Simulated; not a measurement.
# Er7Te2Co2, PBE: a self-consistent calculation at fixed positions

Program: an electronic-structure code (development build), plane waves with its own PAW datasets. The cell is a known structure type with other elements put in, then strained and with its atoms displaced. It was generated, and needn't be a real material.

## Input

Lengths are in Å, energies in eV and positions fractional. Keys for the starting density, mixing and convergence are left out.

```yaml
crystal:
  lattice:
    - [-0.045809, 3.889516, -0.023925]
    - [7.775102, -2.065759, 4.729577]
    - [7.68297, 1.882593, -4.654258]
  atoms:
    - { symbol: Er, position: [0.321631, 0.821618, 0.183213] }
    - { symbol: Er, position: [0.943886, 0.12506, 0.248619] }
    - { symbol: Er, position: [0.95625, 0.755748, 0.870486] }
    - { symbol: Er, position: [0.579336, 0.736097, 0.556382] }
    - { symbol: Er, position: [0.585287, 0.436449, 0.269941] }
    - { symbol: Er, position: [0.745107, 0.10009, 0.629356] }
    - { symbol: Er, position: [0.73679, 0.368718, 0.896859] }
    - { symbol: Te, position: [0.086599, 0.084624, 0.912147] }
    - { symbol: Te, position: [0.985455, 0.485522, 0.517175] }
    - { symbol: Co, position: [0.239311, 0.985862, 0.489808] }
    - { symbol: Co, position: [0.257207, 0.511916, 0.016429] }
kpoints:
  mp_grid: { grid: [5, 3, 3], shift: [0.5, 0.5, 0.5] }
magnetization:
  spin_polarized: false
scf:
  occupations: { method: fermi_dirac, width: 0.0135 }
  lower_state_search: "off"
hamiltonian:
  pseudopotentials: { kind: paw }
  xc: pbe
basis:
  ecutwfc: 420
```

## Result

- Free energy: -108818.0702 eV per cell, -9892.5518 eV per atom (its zero depends on the PAW datasets)
- Energy extrapolated to zero smearing: -108817.9791 eV per cell
- Valence electrons: 220
- k-points at the start of the run: 23
- Spin: not polarised

Electrons near each atom are the smooth valence density's integral over a sphere (radii in Å: Er 1.40, Te 1.40, Co 1.39). The spheres may overlap, only waves up to 11 Å⁻¹ are summed, and the values aren't ionic charges.

| Atom | Electrons |
|---|---|
| Er 1 | 20.01 |
| Er 2 | 20.10 |
| Er 3 | 20.09 |
| Er 4 | 20.05 |
| Er 5 | 20.03 |
| Er 6 | 20.07 |
| Er 7 | 20.04 |
| Te 8 | 14.27 |
| Te 9 | 14.28 |
| Co 10 | 16.60 |
| Co 11 | 16.55 |

Long-wave Fourier components of the smooth valence density, as its integral over the cell times exp(-iG·r), in electrons:

| h k l | d, Å | Re | Im |
|---|---|---|---|
| 0 1 0 | 8.040 | 4.13 | 3.65 |
| 0 0 1 | 7.972 | 0.89 | -3.71 |
| 0 1 1 | 7.727 | -26.6 | -0.28 |
| 0 1 -1 | 4.679 | -15.7 | -9.51 |
| 0 2 1 | 4.531 | 1.00 | 1.20 |
| 0 1 2 | 4.495 | 0.52 | -0.74 |
| 0 2 0 | 4.020 | 16.9 | -0.12 |
| 0 0 2 | 3.986 | 15.6 | 3.34 |
| 0 2 2 | 3.864 | 4.45 | -2.85 |
| 1 -1 0 | 3.792 | -7.61 | 0.48 |
| 1 0 1 | 3.750 | -8.56 | 1.17 |
| 1 -1 1 | 3.607 | 12.2 | -16.4 |
| 1 0 0 | 3.575 | 14.1 | 11.5 |
| 1 -2 0 | 3.301 | 1.46 | 10.6 |

This state isn't known to be the ground state.
